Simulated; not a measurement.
# Ge4Ca2H4, r2SCAN: a self-consistent calculation at fixed positions

Program: an electronic-structure code (development build), plane waves with its own PAW datasets. The cell is a known structure type with other elements put in, at an estimated volume. It was generated, and needn't be a real material.

## Input

Lengths are in Å, energies in eV and positions fractional. Keys for the starting density, mixing and convergence are left out.

```yaml
crystal:
  lattice:
    - [3.951677, 0.0, 0.0]
    - [0.0, 3.951677, 0.0]
    - [0.0, 0.0, 9.751402]
  atoms:
    - { symbol: Ge, position: [0.25, 0.25, 0.368] }
    - { symbol: Ge, position: [0.75, 0.75, 0.632] }
    - { symbol: Ca, position: [0.25, 0.25, 0.749] }
    - { symbol: Ca, position: [0.75, 0.75, 0.251] }
    - { symbol: H, position: [0.25, 0.25, 0.108] }
    - { symbol: H, position: [0.75, 0.75, 0.892] }
    - { symbol: Ge, position: [0.75, 0.25, 0.0] }
    - { symbol: Ge, position: [0.25, 0.75, 0.0] }
    - { symbol: H, position: [0.75, 0.25, 0.5] }
    - { symbol: H, position: [0.25, 0.75, 0.5] }
kpoints:
  mp_grid: { grid: [5, 5, 2], shift: [0.0, 0.0, 0.0] }
magnetization:
  spin_polarized: false
scf:
  occupations: { method: fermi_dirac }
  lower_state_search: "off"
hamiltonian:
  pseudopotentials: { kind: paw }
  xc: r2scan
basis:
  ecutwfc: 500
```

## Result

- Free energy: -20914.4359 eV per cell, -2091.4436 eV per atom (its zero depends on the PAW datasets)
- Energy extrapolated to zero smearing: -20914.3552 eV per cell
- Valence electrons: 80
- k-points at the start of the run: 12
- Spin: not polarised

Electrons near each atom are the smooth valence density's integral over a sphere (radii in Å: Ge 1.40, Ca 1.40, H 0.66). The spheres may overlap, only waves up to 11 Å⁻¹ are summed, and the values aren't ionic charges.

| Atom | Electrons |
|---|---|
| Ge 1 | 12.69 |
| Ge 2 | 12.69 |
| Ca 3 | 8.50 |
| Ca 4 | 8.50 |
| H 5 | 0.53 |
| H 6 | 0.53 |
| Ge 7 | 12.85 |
| Ge 8 | 12.85 |
| H 9 | 0.52 |
| H 10 | 0.52 |

Long-wave Fourier components of the smooth valence density, as its integral over the cell times exp(-iG·r), in electrons:

| h k l | d, Å | Re | Im |
|---|---|---|---|
| 0 0 1 | 9.751 | 8.17 | 0.00 |
| 0 0 2 | 4.876 | 8.45 | 0.00 |
| 0 1 1 | 3.662 | -3.79 | 0.00 |
| 0 1 -1 | 3.662 | 3.79 | 0.00 |
| 1 0 1 | 3.662 | -3.79 | 0.00 |
| 1 0 -1 | 3.662 | 3.79 | 0.00 |
| 0 0 3 | 3.251 | 34.5 | 0.00 |
| 0 1 2 | 3.070 | 18.0 | 0.00 |
| 0 1 -2 | 3.070 | -18.0 | 0.00 |
| 1 0 2 | 3.070 | 18.0 | 0.00 |
| 1 0 -2 | 3.070 | -18.0 | 0.00 |
| 1 1 0 | 2.794 | -10.3 | 0.00 |
| 1 -1 0 | 2.794 | 10.3 | 0.00 |
| 1 1 1 | 2.686 | 28.1 | 0.00 |

This state isn't known to be the ground state.
